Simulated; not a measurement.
# Ag2Bi4, PBE: a self-consistent calculation at fixed positions

Program: an electronic-structure code (development build), plane waves with its own PAW datasets. The cell is a known structure type with other elements put in, then strained and with its atoms displaced. It was generated, and needn't be a real material.

## Input

Lengths are in Å, energies in eV and positions fractional. Keys for the starting density, mixing and convergence are left out.

```yaml
crystal:
  lattice:
    - [4.446453, 0.004901, -0.004221]
    - [2.213591, -8.718608, -0.001743]
    - [0.004182, 0.000185, -4.42093]
  atoms:
    - { symbol: Ag, position: [0.064093, 0.77717, 0.750498] }
    - { symbol: Ag, position: [0.888219, 0.218887, 0.248734] }
    - { symbol: Bi, position: [0.752925, 0.505295, 0.762529] }
    - { symbol: Bi, position: [0.24613, 0.5274, 0.237195] }
    - { symbol: Bi, position: [0.426462, 0.126599, 0.735167] }
    - { symbol: Bi, position: [0.570768, 0.897878, 0.238674] }
kpoints:
  mp_grid: { grid: [4, 2, 4], shift: [0.0, 0.5, 0.0] }
magnetization:
  spin_polarized: false
scf:
  occupations: { method: fermi_dirac }
  lower_state_search: "off"
hamiltonian:
  pseudopotentials: { kind: paw }
  xc: pbe
basis:
  ecutwfc: 420
```

## Result

- Free energy: -64765.7640 eV per cell, -10794.2940 eV per atom (its zero depends on the PAW datasets)
- Energy extrapolated to zero smearing: -64765.7116 eV per cell
- Valence electrons: 98
- k-points at the start of the run: 16
- Spin: not polarised

Electrons near each atom are the smooth valence density's integral over a sphere (radii in Å: Ag 1.40, Bi 1.40). The spheres may overlap, only waves up to 11 Å⁻¹ are summed, and the values aren't ionic charges.

| Atom | Electrons |
|---|---|
| Ag 1 | 17.94 |
| Ag 2 | 17.89 |
| Bi 3 | 12.81 |
| Bi 4 | 12.82 |
| Bi 5 | 12.79 |
| Bi 6 | 12.79 |

Long-wave Fourier components of the smooth valence density, as its integral over the cell times exp(-iG·r), in electrons:

| h k l | d, Å | Re | Im |
|---|---|---|---|
| 0 1 0 | 8.721 | -0.06 | 1.29 |
| 0 0 1 | 4.421 | 1.67 | -0.02 |
| 0 2 0 | 4.361 | -5.23 | -5.51 |
| 1 0 0 | 4.311 | 7.23 | 3.76 |
| 1 1 0 | 4.306 | 0.90 | 4.63 |
| 0 1 -1 | 3.943 | 13.0 | 2.73 |
| 0 1 1 | 3.943 | -16.3 | -0.34 |
| 1 -1 0 | 3.536 | -18.8 | -2.16 |
| 1 2 0 | 3.528 | -29.0 | -1.07 |
| 0 2 -1 | 3.105 | -3.17 | 3.27 |
| 0 2 1 | 3.104 | 5.80 | -1.21 |
| 1 0 1 | 3.089 | 4.58 | 2.66 |
| 1 1 1 | 3.088 | -6.74 | -4.79 |
| 1 0 -1 | 3.084 | -3.98 | -1.43 |

This state isn't known to be the ground state.
